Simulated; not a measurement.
# F8Sc2Li2, r2SCAN: a self-consistent calculation at fixed positions

Program: an electronic-structure code (development build), plane waves with its own PAW datasets. The cell matches entry 1535796 of the Crystallography Open Database, at 1.040 times its volume per atom.

## Input

Lengths are in Å, energies in eV and positions fractional. Keys for the starting density, mixing and convergence are left out.

```yaml
crystal:
  lattice:
    - [0.0, 5.045845, 0.0]
    - [5.045845, 0.0, 0.0]
    - [2.522923, 2.522923, -5.103491]
  atoms:
    - { symbol: F, position: [0.119, 0.3324, 0.914] }
    - { symbol: F, position: [0.8324, 0.967, 0.414] }
    - { symbol: F, position: [0.467, 0.7536, 0.914] }
    - { symbol: F, position: [0.2536, 0.619, 0.414] }
    - { symbol: F, position: [0.881, 0.6676, 0.086] }
    - { symbol: F, position: [0.1676, 0.033, 0.586] }
    - { symbol: F, position: [0.533, 0.2464, 0.086] }
    - { symbol: F, position: [0.7464, 0.381, 0.586] }
    - { symbol: Sc, position: [0.875, 0.625, 0.75] }
    - { symbol: Sc, position: [0.125, 0.375, 0.25] }
    - { symbol: Li, position: [0.375, 0.125, 0.75] }
    - { symbol: Li, position: [0.625, 0.875, 0.25] }
kpoints:
  mp_grid: { grid: [4, 4, 4], shift: [0.0, 0.0, 0.0] }
magnetization:
  spin_polarized: false
scf:
  occupations: { method: fermi_dirac }
  lower_state_search: "off"
hamiltonian:
  pseudopotentials: { kind: paw }
  xc: r2scan
basis:
  ecutwfc: 500
```

## Result

- Free energy: -11193.0809 eV per cell, -932.7567 eV per atom (its zero depends on the PAW datasets)
- Energy extrapolated to zero smearing: -11193.0809 eV per cell
- Valence electrons: 84
- k-points at the start of the run: 14
- Spin: not polarised

Electrons near each atom are the smooth valence density's integral over a sphere (radii in Å: F 0.96, Sc 1.40, Li 1.40). The spheres may overlap, only waves up to 11 Å⁻¹ are summed, and the values aren't ionic charges.

| Atom | Electrons |
|---|---|
| F 1 | 6.77 |
| F 2 | 6.77 |
| F 3 | 6.77 |
| F 4 | 6.77 |
| F 5 | 6.77 |
| F 6 | 6.77 |
| F 7 | 6.77 |
| F 8 | 6.77 |
| Sc 9 | 9.61 |
| Sc 10 | 9.61 |
| Li 11 | 3.74 |
| Li 12 | 3.74 |

Long-wave Fourier components of the smooth valence density, as its integral over the cell times exp(-iG·r), in electrons:

| h k l | d, Å | Re | Im |
|---|---|---|---|
| 0 1 0 | 4.523 | -11.0 | 0.00 |
| 0 1 1 | 4.523 | -11.0 | 0.00 |
| 1 0 0 | 4.523 | 11.0 | 0.00 |
| 1 0 1 | 4.523 | -11.0 | 0.00 |
| 1 1 2 | 2.924 | 13.2 | 0.00 |
| 1 -1 1 | 2.924 | 13.2 | 0.00 |
| 1 -1 -1 | 2.924 | -13.2 | 0.00 |
| 1 1 0 | 2.924 | -13.2 | 0.00 |
| 0 1 2 | 2.821 | -5.03 | 0.00 |
| 0 1 -1 | 2.821 | -5.03 | 0.00 |
| 1 0 2 | 2.821 | 5.03 | 0.00 |
| 1 0 -1 | 2.821 | -5.03 | 0.00 |
| 0 0 2 | 2.552 | 4.69 | 0.00 |
| 0 2 1 | 2.523 | -14.9 | 0.00 |

This state isn't known to be the ground state.
